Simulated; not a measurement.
# K6B2P4, RPBE: a self-consistent calculation at fixed positions

Program: an electronic-structure code (development build), plane waves with its own PAW datasets. The cell is strained, with displaced atoms. It was generated, and needn't be a real material.

## Input

Lengths are in Å, energies in eV and positions fractional. Keys for the starting density, mixing and convergence are left out.

```yaml
crystal:
  lattice:
    - [4.618936, 4.370597, 0.059798]
    - [4.648637, -4.401861, -0.165632]
    - [3.290345, -0.224074, -8.0371]
  atoms:
    - { symbol: K, position: [0.162193, 0.267555, 0.504961] }
    - { symbol: K, position: [0.721186, 0.81152, 0.996361] }
    - { symbol: K, position: [0.83156, 0.754963, 0.502459] }
    - { symbol: K, position: [0.232194, 0.149094, 0.023609] }
    - { symbol: B, position: [0.712762, 0.2901, 0.746152] }
    - { symbol: B, position: [0.283581, 0.714444, 0.246612] }
    - { symbol: K, position: [0.354721, 0.668142, 0.748437] }
    - { symbol: K, position: [0.63942, 0.337927, 0.260186] }
    - { symbol: P, position: [0.574748, 0.162834, 0.63503] }
    - { symbol: P, position: [0.870288, 0.403874, 0.872998] }
    - { symbol: P, position: [0.421526, 0.850771, 0.341041] }
    - { symbol: P, position: [0.133148, 0.606852, 0.133561] }
kpoints:
  mp_grid: { grid: [3, 3, 3], shift: [0.0, 0.0, 0.0] }
magnetization:
  spin_polarized: false
scf:
  occupations: { method: fermi_dirac, width: 0.0327 }
  lower_state_search: "off"
hamiltonian:
  pseudopotentials: { kind: paw }
  xc: rpbe
basis:
  ecutwfc: 420
```

## Result

- Free energy: -12605.9573 eV per cell, -1050.4964 eV per atom (its zero depends on the PAW datasets)
- Energy extrapolated to zero smearing: -12605.9573 eV per cell
- Valence electrons: 80
- k-points at the start of the run: 14
- Spin: not polarised

Electrons near each atom are the smooth valence density's integral over a sphere (radii in Å: K 1.40, B 1.15, P 1.39). The spheres may overlap, only waves up to 11 Å⁻¹ are summed, and the values aren't ionic charges.

| Atom | Electrons |
|---|---|
| K 1 | 7.87 |
| K 2 | 7.88 |
| K 3 | 7.86 |
| K 4 | 7.88 |
| B 5 | 2.78 |
| B 6 | 3.07 |
| K 7 | 7.86 |
| K 8 | 7.88 |
| P 9 | 4.66 |
| P 10 | 4.50 |
| P 11 | 4.75 |
| P 12 | 4.67 |

Long-wave Fourier components of the smooth valence density, as the integral over the cell of the density times exp(-iG·r), in electrons:

| h k l | d, Å | Re | Im |
|---|---|---|---|
| 0 0 1 | 7.991 | 0.12 | -1.17 |
| 1 0 0 | 6.157 | -5.19 | -0.28 |
| 0 1 0 | 6.073 | -4.26 | 1.16 |
| 0 1 1 | 5.787 | 0.97 | 1.04 |
| 1 0 1 | 5.581 | -1.38 | -0.22 |
| 1 1 1 | 4.578 | 0.66 | -4.00 |
| 1 0 -1 | 4.387 | 0.68 | -0.98 |
| 1 -1 0 | 4.382 | 1.56 | 0.54 |
| 1 1 0 | 4.268 | -7.08 | -2.47 |
| 0 1 -1 | 4.237 | 2.37 | 2.37 |
| 0 0 2 | 3.995 | 6.45 | -1.87 |
| 0 1 2 | 3.955 | 9.60 | -1.35 |
| 1 -1 -1 | 3.929 | 7.06 | 0.25 |
| 1 0 2 | 3.803 | 10.6 | 0.48 |

This state isn't known to be the ground state.
